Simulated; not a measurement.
# Li2PbMg, PBE: a self-consistent calculation at fixed positions

Program: an electronic-structure code (development build), plane waves with its own PAW datasets. The cell is a crystal's, with a point defect. It was generated, and needn't be a real material.

## Input

Lengths are in Å, energies in eV and positions fractional. Keys for the starting density, mixing and convergence are left out.

```yaml
crystal:
  lattice:
    - [0.146198, 3.398054, 3.326487]
    - [3.246601, 0.073172, 3.399513]
    - [3.223792, 3.448271, 0.095981]
  atoms:
    - { symbol: Li, position: [0.944992, 0.01467, 0.993532] }
    - { symbol: Pb, position: [0.480413, 0.509851, 0.523485] }
    - { symbol: Li, position: [0.308521, 0.183392, 0.237107] }
    - { symbol: Mg, position: [0.70302, 0.808587, 0.757456] }
kpoints:
  mp_grid: { grid: [5, 5, 5], shift: [0.5, 0.5, 0.0] }
magnetization:
  spin_polarized: false
scf:
  occupations: { method: fermi_dirac }
  lower_state_search: "off"
hamiltonian:
  pseudopotentials: { kind: paw }
  xc: pbe
basis:
  ecutwfc: 420
```

## Result

- Free energy: -14240.0155 eV per cell, -3560.0039 eV per atom (its zero depends on the PAW datasets)
- Energy extrapolated to zero smearing: -14240.0081 eV per cell
- Valence electrons: 30
- k-points at the start of the run: 63
- Spin: not polarised

Electrons near each atom are the smooth valence density's integral over a sphere (radii in Å: Li 1.40, Pb 1.40, Mg 1.40). The spheres may overlap, only waves up to 11 Å⁻¹ are summed, and the values aren't ionic charges.

| Atom | Electrons |
|---|---|
| Li 1 | 2.69 |
| Pb 2 | 12.30 |
| Li 3 | 2.88 |
| Mg 4 | 9.08 |

Long-wave Fourier components of the smooth valence density, as the integral over the cell of the density times exp(-iG·r), in electrons:

| h k l | d, Å | Re | Im |
|---|---|---|---|
| 1 1 1 | 3.916 | -8.74 | -4.25 |
| 0 1 0 | 3.801 | -3.56 | 5.74 |
| 0 0 1 | 3.762 | -6.54 | 7.12 |
| 1 0 0 | 3.684 | -10.1 | 5.03 |
| 1 0 1 | 3.385 | 1.16 | -0.72 |
| 1 1 0 | 3.312 | 0.81 | 1.45 |
| 0 1 1 | 3.157 | 1.32 | 0.27 |
| 2 1 1 | 2.373 | 14.6 | 1.89 |
| 0 1 -1 | 2.361 | 14.5 | -1.21 |
| 1 1 2 | 2.353 | 14.6 | -1.43 |
| 1 2 1 | 2.347 | 13.8 | -2.57 |
| 1 -1 0 | 2.267 | 12.4 | 4.30 |
| 1 0 -1 | 2.228 | 13.5 | 3.19 |
| 2 1 2 | 2.059 | -4.17 | 5.73 |

This state isn't known to be the ground state.
